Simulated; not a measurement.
# Ge4N6Na2, PBEsol: a self-consistent calculation at fixed positions

Program: an electronic-structure code (development build), plane waves with its own PAW datasets. The cell is a known structure type with other elements put in, at an estimated volume. It was generated, and needn't be a real material.

## Input

Lengths are in Å, energies in eV and positions fractional. Keys for the starting density, mixing and convergence are left out.

```yaml
crystal:
  lattice:
    - [4.76238, 2.767492, 0.0]
    - [4.76238, -2.767492, 0.0]
    - [0.0, 0.0, -4.907243]
  atoms:
    - { symbol: Ge, position: [0.019, 0.323, 0.0] }
    - { symbol: Ge, position: [0.981, 0.677, 0.5] }
    - { symbol: Ge, position: [0.677, 0.981, 0.0] }
    - { symbol: Ge, position: [0.323, 0.019, 0.5] }
    - { symbol: "N", position: [0.077, 0.373, 0.627] }
    - { symbol: "N", position: [0.923, 0.627, 0.127] }
    - { symbol: "N", position: [0.627, 0.923, 0.627] }
    - { symbol: "N", position: [0.373, 0.077, 0.127] }
    - { symbol: "N", position: [0.195, 0.805, 0.524] }
    - { symbol: "N", position: [0.805, 0.195, 0.024] }
    - { symbol: Na, position: [0.343, 0.657, 0.025] }
    - { symbol: Na, position: [0.657, 0.343, 0.525] }
kpoints:
  mp_grid: { grid: [4, 4, 4], shift: [0.0, 0.0, 0.0] }
magnetization:
  spin_polarized: false
scf:
  occupations: { method: tetrahedron }
  lower_state_search: "off"
hamiltonian:
  pseudopotentials: { kind: paw }
  xc: pbesol
basis:
  ecutwfc: 420
```

## Result

- Free energy: -22234.8278 eV per cell, -1852.9023 eV per atom (its zero depends on the PAW datasets)
- Valence electrons: 104
- k-points at the start of the run: 21
- Spin: not polarised

Electrons near each atom are the smooth valence density's integral over a sphere (radii in Å: Ge 1.40, N 1.02, Na 1.40). The spheres may overlap, only waves up to 11 Å⁻¹ are summed, and the values aren't ionic charges.

| Atom | Electrons |
|---|---|
| Ge 1 | 15.42 |
| Ge 2 | 15.42 |
| Ge 3 | 15.42 |
| Ge 4 | 15.42 |
| N 5 | 5.39 |
| N 6 | 5.39 |
| N 7 | 5.39 |
| N 8 | 5.39 |
| N 9 | 5.39 |
| N 10 | 5.39 |
| Na 11 | 8.49 |
| Na 12 | 8.49 |

Long-wave Fourier components of the smooth valence density, as its integral over the cell times exp(-iG·r), in electrons:

| h k l | d, Å | Re | Im |
|---|---|---|---|
| 0 1 0 | 4.786 | 8.97 | 0.00 |
| 1 0 0 | 4.786 | 8.97 | 0.00 |
| 1 1 0 | 4.762 | -17.7 | 0.00 |
| 0 1 1 | 3.426 | 2.14 | -10.2 |
| 0 1 -1 | 3.426 | -2.14 | -10.2 |
| 1 0 1 | 3.426 | -2.14 | 10.2 |
| 1 0 -1 | 3.426 | 2.14 | 10.2 |
| 1 -1 0 | 2.768 | -26.3 | 0.00 |
| 1 2 0 | 2.754 | -29.2 | 0.00 |
| 2 1 0 | 2.754 | -29.2 | 0.00 |
| 0 0 2 | 2.454 | 50.9 | -17.3 |
| 1 -1 1 | 2.411 | -5.71 | 38.4 |
| 1 -1 -1 | 2.411 | 5.71 | 38.4 |
| 1 2 1 | 2.402 | -2.24 | 28.8 |

This state isn't known to be the ground state.
